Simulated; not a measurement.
# Bi2O4ClEu, PBE +U: a self-consistent calculation at fixed positions

Program: an electronic-structure code (development build), plane waves with its own PAW datasets. The cell is strained, with displaced atoms. It was generated, and needn't be a real material.

## Input

Lengths are in Å, energies in eV and positions fractional. Keys for the starting density, mixing and convergence are left out.

```yaml
crystal:
  lattice:
    - [3.876372, -0.005716, 0.004011]
    - [-0.005716, 3.889864, 0.003672]
    - [0.009232, 0.008451, 8.913469]
  atoms:
    - { symbol: Bi, position: [0.49965, 0.416083, 0.715285] }
    - { symbol: Bi, position: [0.49179, 0.571901, 0.295579] }
    - { symbol: O, position: [0.500975, 0.066627, 0.84756] }
    - { symbol: O, position: [0.096969, 0.472292, 0.849888] }
    - { symbol: O, position: [0.536357, 0.043435, 0.17018] }
    - { symbol: O, position: [0.017354, 0.483626, 0.141192] }
    - { symbol: Cl, position: [0.957298, 0.985386, 0.486448] }
    - { symbol: Eu, position: [0.912878, 0.942514, 0.014408], spin: -1.0 }
kpoints:
  mp_grid: { grid: [5, 5, 2], shift: [0.5, 0.0, 0.0] }
magnetization:
  spin_polarized: true
scf:
  occupations: { method: fermi_dirac }
hamiltonian:
  pseudopotentials: { kind: paw }
  xc: pbe
  hubbard:
    projectors: all-electron-ortho-atomic
    sites: [{ species: Eu, l: f, u: 5.76, j: 0.8 }]
basis:
  ecutwfc: 420
```

## Result

- Free energy: -36909.0370 eV per cell, -4613.6296 eV per atom (its zero depends on the PAW datasets)
- Valence electrons: 78
- Spin: collinear
- Total spin moment of the cell: about -6.0 μB

Electrons near each atom are the smooth valence density's integral over a sphere (radii in Å: Bi 1.40, O 0.95, Cl 1.28, Eu 1.40). The spheres may overlap, only waves up to 11 Å⁻¹ are summed, and the values aren't ionic charges. The spin moments are the program's own, from other spheres that don't overlap.

| Atom | Electrons | Spin moment, μB |
|---|---|---|
| Bi 1 | 13.36 | 0.00 |
| Bi 2 | 12.66 | 0.00 |
| O 3 | 5.88 | 0.01 |
| O 4 | 5.71 | 0.01 |
| O 5 | 5.75 | 0.02 |
| O 6 | 5.67 | 0.02 |
| Cl 7 | 6.21 | 0.00 |
| Eu 8 | 14.96 | -5.72 |

Eigenvalues of the Hubbard occupation matrices (spin up; spin down):

- Eu 8 4f: 0.00 0.01 0.01 0.01 0.01 0.01 0.03; 0.06 1.00 1.00 1.00 1.00 1.00 1.00

Long-wave Fourier components of the smooth valence density, as the integral over the cell of the density times exp(-iG·r), in electrons:

| h k l | d, Å | Re | Im |
|---|---|---|---|
| 0 0 1 | 8.913 | 15.6 | -1.83 |
| 0 0 2 | 4.457 | -8.66 | 0.25 |
| 0 1 0 | 3.890 | -2.25 | -0.99 |
| 1 0 0 | 3.876 | -5.81 | 4.49 |
| 0 1 1 | 3.568 | 18.5 | -1.14 |
| 0 1 -1 | 3.563 | -0.36 | 2.46 |
| 1 0 1 | 3.558 | 13.2 | 1.40 |
| 1 0 -1 | 3.552 | 7.21 | 4.90 |
| 0 0 3 | 2.971 | -0.73 | -3.68 |
| 0 1 2 | 2.933 | 20.4 | 4.35 |
| 0 1 -2 | 2.928 | 24.1 | 7.23 |
| 1 0 2 | 2.928 | 29.9 | 3.16 |
| 1 0 -2 | 2.922 | 22.4 | 9.42 |
| 1 -1 0 | 2.750 | 8.72 | 4.06 |

This state isn't known to be the ground state.
